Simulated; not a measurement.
# O8Ag4Ga4, PBE: a self-consistent calculation at fixed positions

Program: an electronic-structure code (development build), plane waves with its own PAW datasets. The cell is a slab in vacuum. It was generated, and needn't be a real material.

## Input

Lengths are in Å, energies in eV and positions fractional. Keys for the starting density, mixing and convergence are left out.

```yaml
crystal:
  lattice:
    - [3.071346, 0.0, 0.0]
    - [-1.61243, 12.682897, 0.0]
    - [0.0, 0.0, 20.84366163]
  atoms:
    - { symbol: O, position: [0.504002, 0.049546, 0.43912499] }
    - { symbol: O, position: [0.024971, 0.015322, 0.55760431] }
    - { symbol: O, position: [0.764177, 0.557614, 0.42853956] }
    - { symbol: O, position: [0.276375, 0.509033, 0.5273503] }
    - { symbol: O, position: [0.774098, 0.402276, 0.47793563] }
    - { symbol: O, position: [0.259917, 0.353217, 0.61095999] }
    - { symbol: O, position: [0.90378, 0.88517, 0.46037741] }
    - { symbol: O, position: [0.581326, 0.866949, 0.57621556] }
    - { symbol: Ag, position: [0.636684, 0.197148, 0.45190163] }
    - { symbol: Ag, position: [0.188231, 0.180458, 0.58001922] }
    - { symbol: Ag, position: [0.935447, 0.747129, 0.44484157] }
    - { symbol: Ag, position: [0.392851, 0.687554, 0.55964814] }
    - { symbol: Ga, position: [0.051315, 0.989593, 0.38904001] }
    - { symbol: Ga, position: [0.614916, 0.980192, 0.51667401] }
    - { symbol: Ga, position: [0.335636, 0.472426, 0.45174138] }
    - { symbol: Ga, position: [0.795243, 0.435424, 0.57511817] }
kpoints:
  mp_grid: { grid: [6, 2, 1], shift: [0.5, 0.0, 0.0] }
magnetization:
  spin_polarized: false
scf:
  occupations: { method: fermi_dirac }
hamiltonian:
  pseudopotentials: { kind: paw }
  xc: pbe
basis:
  ecutwfc: 420
```

## Result

- Free energy: -50018.2347 eV per cell, -3126.1397 eV per atom (its zero depends on the PAW datasets)
- Energy extrapolated to zero smearing: -50018.1070 eV per cell
- Valence electrons: 176
- k-points at the start of the run: 6
- Spin: not polarised

Electrons near each atom are the smooth valence density's integral over a sphere (radii in Å: O 0.95, Ag 1.40, Ga 1.40). The spheres may overlap, only waves up to 11 Å⁻¹ are summed, and the values aren't ionic charges.

| Atom | Electrons |
|---|---|
| O 1 | 5.83 |
| O 2 | 5.87 |
| O 3 | 5.69 |
| O 4 | 5.84 |
| O 5 | 5.74 |
| O 6 | 5.57 |
| O 7 | 5.77 |
| O 8 | 5.40 |
| Ag 9 | 18.17 |
| Ag 10 | 17.93 |
| Ag 11 | 18.31 |
| Ag 12 | 17.83 |
| Ga 13 | 12.33 |
| Ga 14 | 14.20 |
| Ga 15 | 14.48 |
| Ga 16 | 12.44 |

Long-wave Fourier components of the smooth valence density, as the integral over the cell of the density times exp(-iG·r), in electrons:

| h k l | d, Å | Re | Im |
|---|---|---|---|
| 0 0 1 | 20.844 | -160 | 1.72 |
| 0 1 0 | 12.683 | 7.64 | -3.11 |
| 0 1 1 | 10.835 | 0.96 | -6.52 |
| 0 1 -1 | 10.835 | -12.6 | 9.74 |
| 0 0 2 | 10.422 | 117 | -2.57 |
| 0 1 2 | 8.052 | -8.60 | 13.6 |
| 0 1 -2 | 8.052 | 11.4 | -9.48 |
| 0 0 3 | 6.948 | -61.2 | 1.61 |
| 0 2 0 | 6.341 | 8.77 | -6.11 |
| 0 1 3 | 6.093 | 10.9 | -14.2 |
| 0 1 -3 | 6.093 | -5.20 | 2.51 |
| 0 2 1 | 6.067 | -8.85 | -2.11 |
| 0 2 -1 | 6.067 | -6.39 | 14.2 |
| 0 2 2 | 5.417 | 6.41 | 5.91 |

This state isn't known to be the ground state.
